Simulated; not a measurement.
# O3ScLa, BLYP: a self-consistent calculation at fixed positions

Program: an electronic-structure code (development build), plane waves with its own PAW datasets. The cell is a known structure type with other elements put in, at an estimated volume. It was generated, and needn't be a real material.

## Input

Lengths are in Å, energies in eV and positions fractional. Keys for the starting density, mixing and convergence are left out.

```yaml
crystal:
  lattice:
    - [4.047375, 0.0, 0.0]
    - [0.0, 4.047375, 0.0]
    - [0.0, 0.0, 4.047375]
  atoms:
    - { symbol: O, position: [0.5, 0.5, 0.0] }
    - { symbol: O, position: [0.0, 0.5, 0.5] }
    - { symbol: O, position: [0.5, 0.0, 0.5] }
    - { symbol: Sc, position: [0.5, 0.5, 0.5] }
    - { symbol: La, position: [0.0, 0.0, 0.0] }
kpoints:
  mp_grid: { grid: [5, 5, 5], shift: [0.0, 0.0, 0.0] }
magnetization:
  spin_polarized: false
scf:
  occupations: { method: fermi_dirac }
  lower_state_search: "off"
hamiltonian:
  pseudopotentials: { kind: paw }
  xc: blyp
basis:
  ecutwfc: 420
```

## Result

- Free energy: -10128.6411 eV per cell, -2025.7282 eV per atom (its zero depends on the PAW datasets)
- Energy extrapolated to zero smearing: -10128.6411 eV per cell
- Valence electrons: 40
- k-points at the start of the run: 10
- Spin: not polarised

Electrons near each atom are the smooth valence density's integral over a sphere (radii in Å: O 0.95, Sc 1.40, La 1.40). The spheres may overlap, only waves up to 11 Å⁻¹ are summed, and the values aren't ionic charges.

| Atom | Electrons |
|---|---|
| O 1 | 5.73 |
| O 2 | 5.73 |
| O 3 | 5.73 |
| Sc 4 | 10.63 |
| La 5 | 8.02 |

Long-wave Fourier components of the smooth valence density, as its integral over the cell times exp(-iG·r), in electrons:

| h k l | d, Å | Re | Im |
|---|---|---|---|
| 0 0 1 | 4.047 | -7.16 | 0.00 |
| 0 1 0 | 4.047 | -7.16 | 0.00 |
| 1 0 0 | 4.047 | -7.16 | 0.00 |
| 0 1 1 | 2.862 | 5.36 | 0.00 |
| 0 1 -1 | 2.862 | 5.36 | 0.00 |
| 1 0 1 | 2.862 | 5.36 | 0.00 |
| 1 0 -1 | 2.862 | 5.36 | 0.00 |
| 1 1 0 | 2.862 | 5.36 | 0.00 |
| 1 -1 0 | 2.862 | 5.36 | 0.00 |
| 1 1 1 | 2.337 | 8.54 | 0.00 |
| 1 1 -1 | 2.337 | 8.54 | 0.00 |
| 1 -1 1 | 2.337 | 8.54 | 0.00 |
| 1 -1 -1 | 2.337 | 8.54 | 0.00 |
| 0 0 2 | 2.024 | 15.0 | 0.00 |

This state isn't known to be the ground state.
